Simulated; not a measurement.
# Ge2Mn2Ca, HSE06: a self-consistent calculation at fixed positions

Program: an electronic-structure code (development build), plane waves with its own PAW datasets. The cell matches entry 7222693 of the Crystallography Open Database, at 0.995 times its volume per atom.

## Input

Lengths are in Å, energies in eV and positions fractional. Keys for the starting density, mixing and convergence are left out.

```yaml
crystal:
  lattice:
    - [0.0, 4.162559, 0.0]
    - [4.162559, 0.0, 0.0]
    - [2.081279, 2.081279, -5.430293]
  atoms:
    - { symbol: Ge, position: [0.381, 0.381, 0.238] }
    - { symbol: Ge, position: [0.619, 0.619, 0.762] }
    - { symbol: Mn, position: [0.75, 0.25, 0.5], spin: 4.5 }
    - { symbol: Mn, position: [0.25, 0.75, 0.5], spin: -4.5 }
    - { symbol: Ca, position: [0.0, 0.0, 0.0] }
kpoints:
  mp_grid: { grid: [5, 5, 4], shift: [0, 0, 0] }
magnetization:
  spin_polarized: true
scf:
  occupations: { method: fermi_dirac }
hamiltonian:
  pseudopotentials: { kind: paw }
  xc: hse06
basis:
  ecutwfc: 420
```

## Result

- Free energy: -18207.5753 eV per cell, -3641.5151 eV per atom (its zero depends on the PAW datasets)
- Energy extrapolated to zero smearing: -18207.5560 eV per cell
- Valence electrons: 68
- k-points at the start of the run: 33
- Spin: collinear
- Total spin moment of the cell: about 0.0 μB

Electrons near each atom are the smooth valence density's integral over a sphere (radii in Å: Ge 1.40, Mn 1.40, Ca 1.40). The spheres may overlap, only waves up to 11 Å⁻¹ are summed, and the values aren't ionic charges. The spin moments are the program's own, from other spheres that don't overlap.

| Atom | Electrons | Spin moment, μB |
|---|---|---|
| Ge 1 | 13.25 | 0.00 |
| Ge 2 | 13.25 | 0.00 |
| Mn 3 | 14.36 | 3.96 |
| Mn 4 | 14.36 | -3.96 |
| Ca 5 | 8.42 | 0.00 |

Long-wave Fourier components of the smooth valence density, as its integral over the cell times exp(-iG·r), in electrons:

| h k l | d, Å | Re | Im |
|---|---|---|---|
| 0 0 1 | 5.430 | -16.5 | 0.00 |
| 0 1 0 | 3.887 | -9.48 | 0.00 |
| 0 1 1 | 3.887 | -9.48 | 0.00 |
| 1 0 0 | 3.887 | -9.48 | 0.00 |
| 1 0 1 | 3.887 | -9.48 | 0.00 |
| 1 1 1 | 2.943 | 4.17 | 0.00 |
| 1 -1 0 | 2.943 | 4.17 | 0.00 |
| 0 1 2 | 2.732 | 16.6 | 0.00 |
| 0 1 -1 | 2.732 | 16.6 | 0.00 |
| 1 0 2 | 2.732 | 16.6 | 0.00 |
| 1 0 -1 | 2.732 | 16.6 | 0.00 |
| 0 0 2 | 2.715 | 6.24 | 0.00 |
| 1 1 2 | 2.588 | 24.9 | 0.00 |
| 1 1 0 | 2.588 | 24.9 | 0.00 |

This state isn't known to be the ground state.
